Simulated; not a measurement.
# Cl2N2Hf2, a composed functional: a self-consistent calculation at fixed positions

Program: an electronic-structure code (development build), plane waves with its own PAW datasets. The cell is a known structure type with other elements put in, then strained and with its atoms displaced. It was generated, and needn't be a real material.

## Input

Lengths are in Å, energies in eV and positions fractional. Keys for the starting density, mixing and convergence are left out.

```yaml
crystal:
  lattice:
    - [3.884785, 0.016076, 0.033654]
    - [0.013906, 3.456008, -0.051123]
    - [0.070669, -0.124099, 8.241663]
  atoms:
    - { symbol: Cl, position: [0.247735, 0.254798, 0.34211] }
    - { symbol: Cl, position: [0.759776, 0.736028, 0.656832] }
    - { symbol: "N", position: [0.258049, 0.240029, 0.95073] }
    - { symbol: "N", position: [0.757569, 0.714028, 0.040589] }
    - { symbol: Hf, position: [0.248545, 0.749668, 0.103241] }
    - { symbol: Hf, position: [0.768144, 0.237547, 0.900536] }
kpoints:
  mp_grid: { grid: [5, 5, 3], shift: [0.5, 0.5, 0.0] }
magnetization:
  spin_polarized: false
scf:
  occupations: { method: gaussian, width: 0.0973 }
  lower_state_search: "off"
hamiltonian:
  pseudopotentials: { kind: paw }
  xc: { exchange: r2scan, correlation: pbe }
basis:
  ecutwfc: 500
```

## Result

- Free energy: -34411.0656 eV per cell, -5735.1776 eV per atom (its zero depends on the PAW datasets)
- Energy extrapolated to zero smearing: -34411.0656 eV per cell
- Valence electrons: 76
- k-points at the start of the run: 38
- Spin: not polarised

Electrons near each atom are the smooth valence density's integral over a sphere (radii in Å: Cl 1.28, N 1.02, Hf 1.40). The spheres may overlap, only waves up to 11 Å⁻¹ are summed, and the values aren't ionic charges.

| Atom | Electrons |
|---|---|
| Cl 1 | 6.27 |
| Cl 2 | 6.27 |
| N 3 | 5.30 |
| N 4 | 5.34 |
| Hf 5 | 24.47 |
| Hf 6 | 24.66 |

Long-wave Fourier components of the smooth valence density, as its integral over the cell times exp(-iG·r), in electrons:

| h k l | d, Å | Re | Im |
|---|---|---|---|
| 0 0 1 | 8.238 | 41.1 | -0.20 |
| 0 0 2 | 4.119 | 15.4 | 0.07 |
| 1 0 0 | 3.884 | 2.78 | -0.12 |
| 1 0 1 | 3.537 | -25.8 | 1.43 |
| 1 0 -1 | 3.490 | 29.0 | -1.00 |
| 0 1 0 | 3.455 | 0.31 | -0.05 |
| 0 1 -1 | 3.220 | -16.2 | -1.23 |
| 0 1 1 | 3.152 | 17.6 | 0.68 |
| 1 0 2 | 2.851 | -21.9 | 2.33 |
| 1 0 -2 | 2.802 | 22.9 | -0.35 |
| 0 0 3 | 2.746 | -0.29 | 0.82 |
| 0 1 -2 | 2.687 | -39.5 | -2.42 |
| 0 1 2 | 2.609 | 38.5 | 1.28 |
| 1 1 0 | 2.592 | 19.5 | -1.02 |

This state isn't known to be the ground state.
